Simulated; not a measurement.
# BRh3Dy, r2SCAN +U: a self-consistent calculation at fixed positions

Program: an electronic-structure code (development build), plane waves with its own PAW datasets. The cell matches entry 1511092 of the Crystallography Open Database, at 1.019 times its volume per atom.

## Input

Lengths are in Å, energies in eV and positions fractional. Keys for the starting density, mixing and convergence are left out.

```yaml
crystal:
  lattice:
    - [4.19474579, 0.0, 0.0]
    - [0.0, 4.19474579, 0.0]
    - [0.0, 0.0, 4.19474579]
  atoms:
    - { symbol: B, position: [0.5, 0.5, 0.5] }
    - { symbol: Rh, position: [0.0, 0.5, 0.5], spin: 1.0 }
    - { symbol: Rh, position: [0.5, 0.0, 0.5], spin: 1.0 }
    - { symbol: Rh, position: [0.5, 0.5, 0.0], spin: 1.0 }
    - { symbol: Dy, position: [0.0, 0.0, 0.0], spin: 5.0 }
kpoints:
  mp_grid: { grid: [4, 4, 4], shift: [0.0, 0.0, 0.0] }
magnetization:
  spin_polarized: true
scf:
  occupations: { method: fermi_dirac }
hamiltonian:
  pseudopotentials: { kind: paw }
  xc: r2scan
  hubbard: { projectors: atomic, sites: [{ species: Dy, l: f, u_eff: 3.45 }] }
basis:
  ecutwfc: 500
```

## Result

- Free energy: -30024.4541 eV per cell, -6004.8908 eV per atom (its zero depends on the PAW datasets)
- Energy extrapolated to zero smearing: -30024.4163 eV per cell
- Valence electrons: 74
- k-points at the start of the run: 36 (the crystal's symmetry wasn't imposed)
- Spin: collinear
- Total spin moment of the cell: about 4.9 μB

Electrons near each atom are the smooth valence density's integral over a sphere (radii in Å: B 1.15, Rh 1.40, Dy 1.40). The spheres may overlap, only waves up to 11 Å⁻¹ are summed, and the values aren't ionic charges. The spin moments are the program's own, from other spheres that don't overlap.

| Atom | Electrons | Spin moment, μB |
|---|---|---|
| B 1 | 3.41 | 0.00 |
| Rh 2 | 16.50 | -0.06 |
| Rh 3 | 16.50 | -0.06 |
| Rh 4 | 16.50 | -0.06 |
| Dy 5 | 17.80 | 5.05 |

Eigenvalues of the Hubbard occupation matrices (spin up; spin down):

- Dy 5 4f: 1.00 1.00 1.00 1.00 1.00 1.00 1.00; 0.01 0.01 0.01 0.01 0.02 1.00 1.00

Long-wave Fourier components of the smooth valence density, as its integral over the cell times exp(-iG·r), in electrons:

| h k l | d, Å | Re | Im |
|---|---|---|---|
| 0 0 1 | 4.195 | -0.04 | 0.00 |
| 0 1 0 | 4.195 | -0.05 | 0.00 |
| 1 0 0 | 4.195 | -0.04 | 0.00 |
| 0 1 1 | 2.966 | 3.03 | 0.00 |
| 0 1 -1 | 2.966 | 3.03 | 0.00 |
| 1 0 1 | 2.966 | 3.03 | 0.00 |
| 1 0 -1 | 2.966 | 3.05 | 0.00 |
| 1 1 0 | 2.966 | 3.03 | 0.00 |
| 1 -1 0 | 2.966 | 3.03 | 0.00 |
| 1 1 1 | 2.422 | 35.4 | 0.00 |
| 1 1 -1 | 2.422 | 35.5 | 0.00 |
| 1 -1 1 | 2.422 | 35.4 | 0.00 |
| 1 -1 -1 | 2.422 | 35.5 | 0.00 |
| 0 0 2 | 2.097 | 31.0 | 0.00 |

This state isn't known to be the ground state. An open f shell has many self-consistent states, and a run often ends in a higher one.
